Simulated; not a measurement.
# Au2Pb4, r2SCAN: a self-consistent calculation at fixed positions

Program: an electronic-structure code (development build), plane waves with its own PAW datasets. The cell matches entry 9009123 of the Crystallography Open Database, at 1.048 times its volume per atom.

## Input

Lengths are in Å, energies in eV and positions fractional. Keys for the starting density, mixing and convergence are left out.

```yaml
crystal:
  lattice:
    - [0.0, 0.0, 5.733663]
    - [3.713065, -3.713065, 2.866832]
    - [3.713065, 3.713065, -2.866832]
  atoms:
    - { symbol: Au, position: [0.25, 0.0, 0.0] }
    - { symbol: Au, position: [0.75, 0.0, 0.0] }
    - { symbol: Pb, position: [0.667, 0.5, 0.834] }
    - { symbol: Pb, position: [0.167, 0.166, 0.5] }
    - { symbol: Pb, position: [0.333, 0.5, 0.166] }
    - { symbol: Pb, position: [0.833, 0.834, 0.5] }
kpoints:
  mp_grid: { grid: [4, 4, 4], shift: [0.0, 0.0, 0.0] }
magnetization:
  spin_polarized: false
scf:
  occupations: { method: fermi_dirac }
  lower_state_search: "off"
hamiltonian:
  pseudopotentials: { kind: paw }
  xc: r2scan
basis:
  ecutwfc: 500
```

## Result

- Free energy: -74010.9142 eV per cell, -12335.1524 eV per atom (its zero depends on the PAW datasets)
- Energy extrapolated to zero smearing: -74010.8708 eV per cell
- Valence electrons: 94
- k-points at the start of the run: 13
- Spin: not polarised

Electrons near each atom are the smooth valence density's integral over a sphere (radii in Å: Au 1.40, Pb 1.40). The spheres may overlap, only waves up to 11 Å⁻¹ are summed, and the values aren't ionic charges.

| Atom | Electrons |
|---|---|
| Au 1 | 17.85 |
| Au 2 | 17.85 |
| Pb 3 | 11.97 |
| Pb 4 | 11.97 |
| Pb 5 | 11.97 |
| Pb 6 | 11.97 |

Long-wave Fourier components of the smooth valence density, as its integral over the cell times exp(-iG·r), in electrons:

| h k l | d, Å | Re | Im |
|---|---|---|---|
| 0 1 0 | 5.251 | 21.2 | 0.00 |
| 0 0 1 | 5.251 | 21.2 | 0.00 |
| 0 1 1 | 3.713 | 9.34 | 0.00 |
| 0 1 -1 | 3.713 | 9.34 | 0.00 |
| 1 0 1 | 2.874 | -21.4 | 0.00 |
| 1 0 -2 | 2.874 | 21.4 | 0.00 |
| 1 1 1 | 2.874 | 21.4 | 0.00 |
| 1 2 0 | 2.874 | -21.4 | 0.00 |
| 1 2 -1 | 2.874 | 21.4 | 0.00 |
| 1 -1 0 | 2.874 | 21.4 | 0.00 |
| 1 -1 -1 | 2.874 | -21.4 | 0.00 |
| 1 1 -2 | 2.874 | -21.4 | 0.00 |
| 2 1 -1 | 2.867 | 5.83 | 0.00 |
| 0 2 0 | 2.626 | 27.1 | 0.00 |

This state isn't known to be the ground state.
